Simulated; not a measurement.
# Ta2P2Rb2, a composed functional: a self-consistent calculation at fixed positions

Program: an electronic-structure code (development build), plane waves with its own PAW datasets. The cell is a known structure type with other elements put in, at an estimated volume. It was generated, and needn't be a real material.

## Input

Lengths are in Å, energies in eV and positions fractional. Keys for the starting density, mixing and convergence are left out.

```yaml
crystal:
  lattice:
    - [4.375345, 0.0, 0.0]
    - [0.0, 4.375345, 0.0]
    - [0.0, 0.0, 8.1589]
  atoms:
    - { symbol: Ta, position: [0.0, 0.0, 0.0] }
    - { symbol: Ta, position: [0.5, 0.5, 0.0] }
    - { symbol: P, position: [0.0, 0.5, 0.1764] }
    - { symbol: P, position: [0.5, 0.0, 0.8236] }
    - { symbol: Rb, position: [0.0, 0.5, 0.6414] }
    - { symbol: Rb, position: [0.5, 0.0, 0.3586] }
kpoints:
  mp_grid: { grid: [4, 4, 3], shift: [0.0, 0.0, 0.5] }
magnetization:
  spin_polarized: false
scf:
  occupations: { method: fermi_dirac }
  lower_state_search: "off"
hamiltonian:
  pseudopotentials: { kind: paw }
  xc: { exchange: rpbe, correlation: none }
basis:
  ecutwfc: 420
```

## Result

- Free energy: -27584.6735 eV per cell, -4597.4456 eV per atom (its zero depends on the PAW datasets)
- Energy extrapolated to zero smearing: -27584.5931 eV per cell
- Valence electrons: 54
- k-points at the start of the run: 12
- Spin: not polarised

Electrons near each atom are the smooth valence density's integral over a sphere (radii in Å: Ta 1.40, P 1.39, Rb 1.40). The spheres may overlap, only waves up to 11 Å⁻¹ are summed, and the values aren't ionic charges.

| Atom | Electrons |
|---|---|
| Ta 1 | 11.13 |
| Ta 2 | 11.13 |
| P 3 | 4.72 |
| P 4 | 4.72 |
| Rb 5 | 7.51 |
| Rb 6 | 7.51 |

Long-wave Fourier components of the smooth valence density, as its integral over the cell times exp(-iG·r), in electrons:

| h k l | d, Å | Re | Im |
|---|---|---|---|
| 0 0 1 | 8.159 | 17.6 | 0.00 |
| 0 0 2 | 4.079 | 11.4 | 0.00 |
| 0 1 1 | 3.856 | 0.00 | -3.33 |
| 0 1 -1 | 3.856 | 0.00 | 3.33 |
| 1 0 1 | 3.856 | 0.00 | 3.33 |
| 1 0 -1 | 3.856 | 0.00 | -3.33 |
| 1 1 0 | 3.094 | 0.76 | 0.00 |
| 1 -1 0 | 3.094 | 0.76 | 0.00 |
| 0 1 2 | 2.984 | 0.00 | 10.8 |
| 0 1 -2 | 2.984 | 0.00 | -10.8 |
| 1 0 2 | 2.984 | 0.00 | -10.8 |
| 1 0 -2 | 2.984 | 0.00 | 10.8 |
| 1 1 1 | 2.893 | 16.1 | 0.00 |
| 1 1 -1 | 2.893 | 16.1 | 0.00 |

This state isn't known to be the ground state.
